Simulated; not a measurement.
# CuB, a composed functional: a self-consistent calculation at fixed positions

Program: an electronic-structure code (development build), plane waves with its own PAW datasets. The cell is a known structure type with other elements put in, at an estimated volume. It was generated, and needn't be a real material.

## Input

Lengths are in Å, energies in eV and positions fractional. Keys for the starting density, mixing and convergence are left out.

```yaml
crystal:
  lattice:
    - [0.0, 2.03717215, 2.03717215]
    - [2.03717215, 0.0, 2.03717215]
    - [2.03717215, 2.03717215, 0.0]
  atoms:
    - { symbol: Cu, position: [0.25, 0.25, 0.25], spin: 1.0 }
    - { symbol: B, position: [0.0, 0.0, 0.0], spin: 0.0 }
kpoints:
  mp_grid: { grid: [5, 5, 5], shift: [0, 0, 0] }
magnetization:
  spin_polarized: true
scf:
  occupations: { method: fermi_dirac }
hamiltonian:
  pseudopotentials: { kind: paw }
  xc:
    exchange: pbe
    correlation: pbe
    exx: { coeff: 0.194, omega: 0.293 }
basis:
  ecutwfc: 420
```

## Result

The hybrid ran on the mesh above. Its free energy and density were then corrected to a 8×8×8 mesh, by adding the change that a PBE run showed between the two meshes.

- Free energy: -6775.7973 eV per cell, -3387.8986 eV per atom (its zero depends on the PAW datasets)
- Valence electrons: 22
- k-points at the start of the run: 10
- Spin: collinear, with every site's spin moment under 0.01 μB

Electrons near each atom are the smooth valence density's integral over a sphere (radii in Å: Cu 1.40, B 1.15). The spheres may overlap, only waves up to 11 Å⁻¹ are summed, and the values aren't ionic charges.

| Atom | Electrons |
|---|---|
| Cu 1 | 19.94 |
| B 2 | 3.96 |

Long-wave Fourier components of the smooth valence density, as its integral over the cell times exp(-iG·r), in electrons:

| h k l | d, Å | Re | Im |
|---|---|---|---|
| 0 0 1 | 2.352 | 0.87 | -12.7 |
| 0 1 0 | 2.352 | 0.87 | -12.7 |
| 1 0 0 | 2.352 | 0.87 | -12.7 |
| 1 1 1 | 2.352 | 0.87 | 12.7 |
| 0 1 1 | 2.037 | -10.9 | 0.00 |
| 1 0 1 | 2.037 | -10.9 | 0.00 |
| 1 1 0 | 2.037 | -10.9 | 0.00 |
| 1 2 1 | 1.440 | 8.15 | 0.00 |
| 2 1 1 | 1.440 | 8.15 | 0.00 |
| 0 1 -1 | 1.440 | 8.15 | 0.00 |
| 1 0 -1 | 1.440 | 8.15 | 0.00 |
| 1 1 2 | 1.440 | 8.15 | 0.00 |
| 1 -1 0 | 1.440 | 8.15 | 0.00 |
| 1 1 -1 | 1.228 | -0.08 | -6.42 |

This state isn't known to be the ground state.
